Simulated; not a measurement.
# Se4Tm2, r2SCAN: a self-consistent calculation at fixed positions

Program: an electronic-structure code (development build), plane waves with its own PAW datasets. The cell is a known structure type with other elements put in, at an estimated volume. It was generated, and needn't be a real material.

## Input

Lengths are in Å, energies in eV and positions fractional. Keys for the starting density, mixing and convergence are left out.

```yaml
crystal:
  lattice:
    - [4.10829493, 0.0, 0.0]
    - [0.0, 4.10829493, 0.0]
    - [0.0, 0.0, 8.39412138]
  atoms:
    - { symbol: Se, position: [0.0, 0.0, 0.0] }
    - { symbol: Se, position: [0.5, 0.5, 0.0] }
    - { symbol: Se, position: [0.5, 0.0, 0.63] }
    - { symbol: Se, position: [0.0, 0.5, 0.37] }
    - { symbol: Tm, position: [0.5, 0.0, 0.27] }
    - { symbol: Tm, position: [0.0, 0.5, 0.73] }
kpoints:
  mp_grid: { grid: [5, 5, 2], shift: [0.0, 0.0, 0.5] }
magnetization:
  spin_polarized: false
scf:
  occupations: { method: gaussian, width: 0.0338 }
hamiltonian:
  pseudopotentials: { kind: paw }
  xc: r2scan
total_charge: 2
basis:
  ecutwfc: 500
```

## Result

- Free energy: -47786.1248 eV per cell, -7964.3541 eV per atom (its zero depends on the PAW datasets)
- Energy extrapolated to zero smearing: -47786.1133 eV per cell
- Valence electrons: 108
- k-points at the start of the run: 25 (the crystal's symmetry wasn't imposed)
- Spin: not polarised

Electrons near each atom are the smooth valence density's integral over a sphere (radii in Å: Se 1.40, Tm 1.40). The spheres may overlap, only waves up to 11 Å⁻¹ are summed, and the values aren't ionic charges.

| Atom | Electrons |
|---|---|
| Se 1 | 14.71 |
| Se 2 | 14.71 |
| Se 3 | 14.79 |
| Se 4 | 14.79 |
| Tm 5 | 20.57 |
| Tm 6 | 20.57 |

Long-wave Fourier components of the smooth valence density, as its integral over the cell times exp(-iG·r), in electrons:

| h k l | d, Å | Re | Im |
|---|---|---|---|
| 0 0 1 | 8.394 | 4.00 | 0.00 |
| 0 0 2 | 4.197 | -11.5 | 0.00 |
| 0 1 1 | 3.690 | 0.00 | -16.6 |
| 0 1 -1 | 3.690 | 0.00 | 16.6 |
| 1 0 1 | 3.690 | 0.00 | 16.6 |
| 1 0 -1 | 3.690 | 0.00 | -16.6 |
| 0 1 2 | 2.936 | 0.00 | -13.7 |
| 0 1 -2 | 2.936 | 0.00 | 13.7 |
| 1 0 2 | 2.936 | 0.00 | 13.7 |
| 1 0 -2 | 2.936 | 0.00 | -13.7 |
| 1 1 0 | 2.905 | -30.7 | 0.00 |
| 1 -1 0 | 2.905 | -30.7 | 0.00 |
| 0 0 3 | 2.798 | 47.4 | 0.00 |
| 1 1 1 | 2.745 | 38.0 | 0.00 |

This state isn't known to be the ground state.
